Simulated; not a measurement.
# Ba3Ni2F8, RPBE: a self-consistent calculation at fixed positions

Program: an electronic-structure code (development build), plane waves with its own PAW datasets. The cell is a known structure type with other elements put in, at an estimated volume. It was generated, and needn't be a real material.

## Input

Lengths are in Å, energies in eV and positions fractional. Keys for the starting density, mixing and convergence are left out.

```yaml
crystal:
  lattice:
    - [3.02062434, 5.2318579, 0.0]
    - [-3.02062434, 5.2318579, 0.0]
    - [0.0, -3.4879056, 7.41452716]
  atoms:
    - { symbol: Ba, position: [0.0, 0.0, 0.0] }
    - { symbol: Ba, position: [0.2053, 0.2053, 0.6159] }
    - { symbol: Ba, position: [0.7947, 0.7947, 0.3841] }
    - { symbol: Ni, position: [0.4076, 0.4076, 0.2228] }
    - { symbol: Ni, position: [0.5924, 0.5924, 0.7772] }
    - { symbol: F, position: [0.328, 0.328, 0.984] }
    - { symbol: F, position: [0.672, 0.672, 0.016] }
    - { symbol: F, position: [0.7264, 0.2398, 0.6926] }
    - { symbol: F, position: [0.7264, 0.7264, 0.6926] }
    - { symbol: F, position: [0.2398, 0.7264, 0.6926] }
    - { symbol: F, position: [0.2736, 0.7602, 0.3074] }
    - { symbol: F, position: [0.7602, 0.2736, 0.3074] }
    - { symbol: F, position: [0.2736, 0.2736, 0.3074] }
kpoints:
  mp_grid: { grid: [4, 4, 3], shift: [0.5, 0.5, 0.5] }
magnetization:
  spin_polarized: false
scf:
  occupations: { method: fermi_dirac }
  lower_state_search: "off"
hamiltonian:
  pseudopotentials: { kind: paw }
  xc: rpbe
basis:
  ecutwfc: 420
```

## Result

- Free energy: -36058.4610 eV per cell, -2773.7278 eV per atom (its zero depends on the PAW datasets)
- Energy extrapolated to zero smearing: -36058.2035 eV per cell
- Valence electrons: 122
- k-points at the start of the run: 16
- Spin: not polarised

Electrons near each atom are the smooth valence density's integral over a sphere (radii in Å: Ba 1.40, Ni 1.38, F 0.96). The spheres may overlap, only waves up to 11 Å⁻¹ are summed, and the values aren't ionic charges.

| Atom | Electrons |
|---|---|
| Ba 1 | 7.27 |
| Ba 2 | 7.32 |
| Ba 3 | 7.32 |
| Ni 4 | 19.02 |
| Ni 5 | 19.02 |
| F 6 | 6.76 |
| F 7 | 6.76 |
| F 8 | 6.75 |
| F 9 | 6.75 |
| F 10 | 6.75 |
| F 11 | 6.75 |
| F 12 | 6.75 |
| F 13 | 6.75 |

Long-wave Fourier components of the smooth valence density, as its integral over the cell times exp(-iG·r), in electrons:

| h k l | d, Å | Re | Im |
|---|---|---|---|
| 0 0 1 | 7.415 | 1.00 | 0.00 |
| 1 1 -1 | 5.093 | -26.1 | 0.00 |
| 0 1 0 | 5.093 | -26.1 | 0.00 |
| 1 0 0 | 5.093 | -26.1 | 0.00 |
| 0 1 -1 | 4.734 | 14.0 | 0.00 |
| 1 0 -1 | 4.734 | 14.0 | 0.00 |
| 1 1 0 | 4.734 | 14.0 | 0.00 |
| 1 1 -2 | 3.811 | -26.3 | 0.00 |
| 0 1 1 | 3.811 | -26.3 | 0.00 |
| 1 0 1 | 3.811 | -26.3 | 0.00 |
| 0 0 2 | 3.707 | -37.6 | 0.00 |
| 0 1 -2 | 3.389 | 27.1 | 0.00 |
| 1 0 -2 | 3.389 | 27.1 | 0.00 |
| 1 1 1 | 3.389 | 27.1 | 0.00 |

This state isn't known to be the ground state.
